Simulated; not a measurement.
# NaSe4S, a composed functional: a self-consistent calculation at fixed positions

Program: an electronic-structure code (development build), plane waves with its own PAW datasets. The cell is a crystal's, with a point defect. It was generated, and needn't be a real material.

## Input

Lengths are in Å, energies in eV and positions fractional. Keys for the starting density, mixing and convergence are left out.

```yaml
crystal:
  lattice:
    - [2.870841, 4.931582, 0.073911]
    - [-3.104558, 5.066519, 0.022245]
    - [0.042363, 0.045519, 5.044818]
  atoms:
    - { symbol: Na, position: [0.011483, 0.990267, 0.005264] }
    - { symbol: Se, position: [0.498099, 0.513765, 0.507079] }
    - { symbol: Se, position: [0.498271, 0.002842, 0.503969] }
    - { symbol: Se, position: [0.008349, 0.492205, 0.490817] }
    - { symbol: Se, position: [0.33833, 0.321692, 0.001358] }
    - { symbol: S, position: [0.645514, 0.676718, 0.004355] }
kpoints:
  mp_grid: { grid: [4, 4, 4], shift: [0.5, 0.0, 0.0] }
magnetization:
  spin_polarized: false
scf:
  occupations: { method: fermi_dirac }
  lower_state_search: "off"
hamiltonian:
  pseudopotentials: { kind: paw }
  xc: { exchange: r2scan, correlation: pbesol }
basis:
  ecutwfc: 500
```

## Result

- Free energy: -24332.3660 eV per cell, -4055.3943 eV per atom (its zero depends on the PAW datasets)
- Energy extrapolated to zero smearing: -24332.2805 eV per cell
- Valence electrons: 79
- k-points at the start of the run: 32
- Spin: not polarised

Electrons near each atom are the smooth valence density's integral over a sphere (radii in Å: Na 1.40, Se 1.40, S 1.32). The spheres may overlap, only waves up to 11 Å⁻¹ are summed, and the values aren't ionic charges.

| Atom | Electrons |
|---|---|
| Na 1 | 8.07 |
| Se 2 | 14.67 |
| Se 3 | 14.68 |
| Se 4 | 14.69 |
| Se 5 | 14.73 |
| S 6 | 5.02 |

Long-wave Fourier components of the smooth valence density, as its integral over the cell times exp(-iG·r), in electrons:

| h k l | d, Å | Re | Im |
|---|---|---|---|
| 0 1 0 | 5.232 | -14.0 | -7.59 |
| 0 0 1 | 5.044 | -14.9 | -0.34 |
| 1 0 0 | 5.023 | -15.9 | -9.66 |
| 1 1 0 | 4.995 | -15.3 | 6.54 |
| 0 1 -1 | 3.641 | 12.2 | -7.92 |
| 0 1 1 | 3.621 | 12.1 | -7.30 |
| 1 0 1 | 3.604 | 10.5 | -8.80 |
| 1 1 1 | 3.583 | 11.1 | 8.54 |
| 1 0 -1 | 3.516 | 10.5 | -5.51 |
| 1 1 -1 | 3.515 | 10.9 | 6.96 |
| 1 -1 0 | 2.985 | 8.72 | 0.31 |
| 1 2 0 | 2.967 | 8.91 | 4.05 |
| 2 1 0 | 2.852 | 8.46 | 1.32 |
| 0 2 0 | 2.616 | 28.2 | 5.87 |

This state isn't known to be the ground state.
